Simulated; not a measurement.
# B4La4N4Ni3, PBE: a self-consistent calculation at fixed positions

Program: an electronic-structure code (development build), plane waves with its own PAW datasets. The cell is a crystal's, with a point defect. It was generated, and needn't be a real material.

## Input

Lengths are in Å, energies in eV and positions fractional. Keys for the starting density, mixing and convergence are left out.

```yaml
crystal:
  lattice:
    - [7.323562, -0.169047, -0.001721]
    - [-0.084524, 3.723508, -0.011411]
    - [-0.001763, -0.023372, 7.242685]
  atoms:
    - { symbol: B, position: [0.377925, 0.772586, 0.446803] }
    - { symbol: B, position: [0.889775, 0.766558, 0.428701] }
    - { symbol: B, position: [0.135123, 0.238834, 0.548807] }
    - { symbol: B, position: [0.630651, 0.242499, 0.553599] }
    - { symbol: La, position: [0.143385, 0.244261, 0.17069] }
    - { symbol: La, position: [0.610805, 0.245968, 0.150826] }
    - { symbol: La, position: [0.362554, 0.731118, 0.84454] }
    - { symbol: La, position: [0.857871, 0.710265, 0.826634] }
    - { symbol: "N", position: [0.375511, 0.751451, 0.201128] }
    - { symbol: "N", position: [0.874922, 0.756732, 0.174678] }
    - { symbol: "N", position: [0.128129, 0.255722, 0.8222] }
    - { symbol: "N", position: [0.606857, 0.253114, 0.821051] }
    - { symbol: Ni, position: [0.875766, 0.205762, 0.503966] }
    - { symbol: Ni, position: [0.13224, 0.728338, 0.512623] }
    - { symbol: Ni, position: [0.617874, 0.728466, 0.494874] }
kpoints:
  mp_grid: { grid: [3, 5, 3], shift: [0.0, 0.5, 0.5] }
magnetization:
  spin_polarized: false
scf:
  occupations: { method: fermi_dirac }
  lower_state_search: "off"
hamiltonian:
  pseudopotentials: { kind: paw }
  xc: pbe
basis:
  ecutwfc: 420
```

## Result

- Free energy: -44684.8514 eV per cell, -2978.9901 eV per atom (its zero depends on the PAW datasets)
- Energy extrapolated to zero smearing: -44684.7829 eV per cell
- Valence electrons: 130
- k-points at the start of the run: 23
- Spin: not polarised

Electrons near each atom are the smooth valence density's integral over a sphere (radii in Å: B 1.15, La 1.40, N 1.02, Ni 1.38). The spheres may overlap, only waves up to 11 Å⁻¹ are summed, and the values aren't ionic charges.

| Atom | Electrons |
|---|---|
| B 1 | 3.10 |
| B 2 | 3.42 |
| B 3 | 3.11 |
| B 4 | 3.14 |
| La 5 | 8.39 |
| La 6 | 8.41 |
| La 7 | 8.40 |
| La 8 | 8.37 |
| N 9 | 4.87 |
| N 10 | 4.73 |
| N 11 | 4.75 |
| N 12 | 4.81 |
| Ni 13 | 18.77 |
| Ni 14 | 18.82 |
| Ni 15 | 18.66 |

Long-wave Fourier components of the smooth valence density, as its integral over the cell times exp(-iG·r), in electrons:

| h k l | d, Å | Re | Im |
|---|---|---|---|
| 1 0 0 | 7.318 | 9.13 | 9.15 |
| 0 0 1 | 7.243 | -34.4 | 0.94 |
| 1 0 -1 | 5.149 | -11.4 | -12.1 |
| 1 0 1 | 5.146 | -12.2 | -8.58 |
| 0 1 0 | 3.720 | -1.01 | 15.0 |
| 2 0 0 | 3.659 | -1.35 | -14.6 |
| 0 0 2 | 3.621 | 29.3 | -1.28 |
| 1 -1 0 | 3.380 | -6.99 | 12.2 |
| 0 1 -1 | 3.318 | -0.61 | -12.9 |
| 0 1 1 | 3.301 | -1.89 | -17.3 |
| 2 0 -1 | 3.267 | -0.87 | 14.6 |
| 2 0 1 | 3.265 | -0.57 | 12.6 |
| 1 1 0 | 3.257 | 12.1 | -7.19 |
| 1 0 -2 | 3.247 | 9.58 | 12.6 |

This state isn't known to be the ground state.
